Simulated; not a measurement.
# Tm4B4Ir2, PBE: a self-consistent calculation at fixed positions

Program: an electronic-structure code (development build), plane waves with its own PAW datasets. The cell is a known structure type with other elements put in, at an estimated volume. It was generated, and needn't be a real material.

## Input

Lengths are in Å, energies in eV and positions fractional. Keys for the starting density, mixing and convergence are left out.

```yaml
crystal:
  lattice:
    - [0.0, 0.0, 7.49865562]
    - [3.97801392, -2.69953444, 1.8746634]
    - [3.97801392, 2.69953444, -1.8746634]
  atoms:
    - { symbol: Tm, position: [0.25, 0.71287, 0.71287], spin: 2.0 }
    - { symbol: Tm, position: [0.75, 0.71287, 0.71287], spin: 2.0 }
    - { symbol: Tm, position: [0.25, 0.28713, 0.28713], spin: 2.0 }
    - { symbol: Tm, position: [0.75, 0.28713, 0.28713], spin: 2.0 }
    - { symbol: B, position: [0.39495, 0.7101, 0.2899] }
    - { symbol: B, position: [0.89495, 0.7101, 0.2899] }
    - { symbol: B, position: [0.10505, 0.2899, 0.7101] }
    - { symbol: B, position: [0.60505, 0.2899, 0.7101] }
    - { symbol: Ir, position: [0.0, 0.0, 0.0], spin: 1.0 }
    - { symbol: Ir, position: [0.5, 0.0, 0.0], spin: 1.0 }
kpoints:
  mp_grid: { grid: [3, 4, 4], shift: [0.0, 0.0, 0.0] }
magnetization:
  spin_polarized: true
scf:
  occupations: { method: fermi_dirac }
hamiltonian:
  pseudopotentials: { kind: paw }
  xc: pbe
basis:
  ecutwfc: 420
```

## Result

- Free energy: -76143.6651 eV per cell, -7614.3665 eV per atom (its zero depends on the PAW datasets)
- Energy extrapolated to zero smearing: -76143.2408 eV per cell
- Valence electrons: 138
- k-points at the start of the run: 17
- Spin: collinear
- Total spin moment of the cell: about 5.9 μB

Electrons near each atom are the smooth valence density's integral over a sphere (radii in Å: Tm 1.40, B 1.15, Ir 1.40). The spheres may overlap, only waves up to 11 Å⁻¹ are summed, and the values aren't ionic charges. The spin moments are the program's own, from other spheres that don't overlap.

| Atom | Electrons | Spin moment, μB |
|---|---|---|
| Tm 1 | 20.91 | 1.48 |
| Tm 2 | 20.91 | 1.48 |
| Tm 3 | 20.91 | 1.48 |
| Tm 4 | 20.91 | 1.48 |
| B 5 | 2.56 | 0.00 |
| B 6 | 2.56 | 0.00 |
| B 7 | 2.56 | 0.00 |
| B 8 | 2.56 | 0.00 |
| Ir 9 | 15.96 | 0.01 |
| Ir 10 | 15.96 | 0.01 |

Long-wave Fourier components of the smooth valence density, as its integral over the cell times exp(-iG·r), in electrons:

| h k l | d, Å | Re | Im |
|---|---|---|---|
| 0 0 1 | 4.468 | 6.90 | 0.00 |
| 0 1 0 | 4.468 | 6.90 | 0.00 |
| 0 1 1 | 3.978 | -31.9 | 0.00 |
| 2 0 -1 | 3.392 | 31.2 | 0.00 |
| 2 1 0 | 3.392 | 31.2 | 0.00 |
| 2 0 0 | 3.080 | -42.0 | 0.00 |
| 2 1 -1 | 3.080 | -42.0 | 0.00 |
| 0 1 -1 | 2.700 | 72.6 | 0.00 |
| 2 1 1 | 2.435 | 65.3 | 0.00 |
| 2 -1 -1 | 2.435 | 65.3 | 0.00 |
| 2 0 -2 | 2.435 | 65.3 | 0.00 |
| 2 2 0 | 2.435 | 65.3 | 0.00 |
| 0 1 2 | 2.380 | 48.8 | 0.00 |
| 0 2 1 | 2.380 | 48.8 | 0.00 |

This state isn't known to be the ground state. An open f shell has many self-consistent states, and a run often ends in a higher one.
